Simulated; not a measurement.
# P, PBE: a self-consistent calculation at fixed positions

Program: an electronic-structure code (development build), plane waves with its own PAW datasets. The system is an isolated atom, molecule or cluster in a periodic box.

## Input

Lengths are in Å, energies in eV and positions fractional. Keys for the starting density, mixing and convergence are left out.

```yaml
crystal:
  lattice:
    - [5.815455, 0.0, 0.0]
    - [0.0, 9.105215, 0.0]
    - [0.0, 0.0, 9.341783]
  atoms:
    - { symbol: P, position: [0.152926, 0.723374, 0.405731] }
kpoints:
  mp_grid: { grid: [1, 1, 1], shift: [0.0, 0.0, 0.0] }
magnetization:
  spin_polarized: false
scf:
  occupations: { method: fermi_dirac }
  lower_state_search: "off"
hamiltonian:
  pseudopotentials: { kind: paw }
  xc: pbe
basis:
  ecutwfc: 420
```

## Result

- Free energy: -750.6870 eV per cell, -750.6870 eV per atom (its zero depends on the PAW datasets)
- Energy extrapolated to zero smearing: -750.4800 eV per cell
- Valence electrons: 5
- k-points at the start of the run: 1
- Spin: not polarised

Electrons near each atom are the smooth valence density's integral over a sphere (radii in Å: P 1.39). The spheres may overlap, only waves up to 11 Å⁻¹ are summed, and the values aren't ionic charges.

| Atom | Electrons |
|---|---|
| P 1 | 3.69 |

Long-wave Fourier components of the smooth valence density, as its integral over the cell times exp(-iG·r), in electrons:

| h k l | d, Å | Re | Im |
|---|---|---|---|
| 0 0 1 | 9.342 | -3.67 | -2.47 |
| 0 1 0 | 9.105 | -0.73 | 4.34 |
| 0 1 1 | 6.520 | 2.69 | -2.83 |
| 0 1 -1 | 6.520 | -1.61 | -3.55 |
| 1 0 0 | 5.816 | 2.14 | -3.06 |
| 1 0 1 | 4.937 | -3.09 | 1.19 |
| 1 0 -1 | 4.937 | -0.06 | 3.32 |
| 1 1 0 | 4.901 | 2.35 | 2.31 |
| 1 -1 0 | 4.901 | -2.98 | -1.41 |
| 0 0 2 | 4.671 | 1.17 | 2.87 |
| 0 2 0 | 4.553 | -2.86 | -0.99 |
| 1 1 1 | 4.340 | -0.59 | -2.88 |
| 1 1 -1 | 4.340 | -2.89 | -0.54 |
| 1 -1 1 | 4.340 | 1.50 | 2.53 |

This state isn't known to be the ground state.
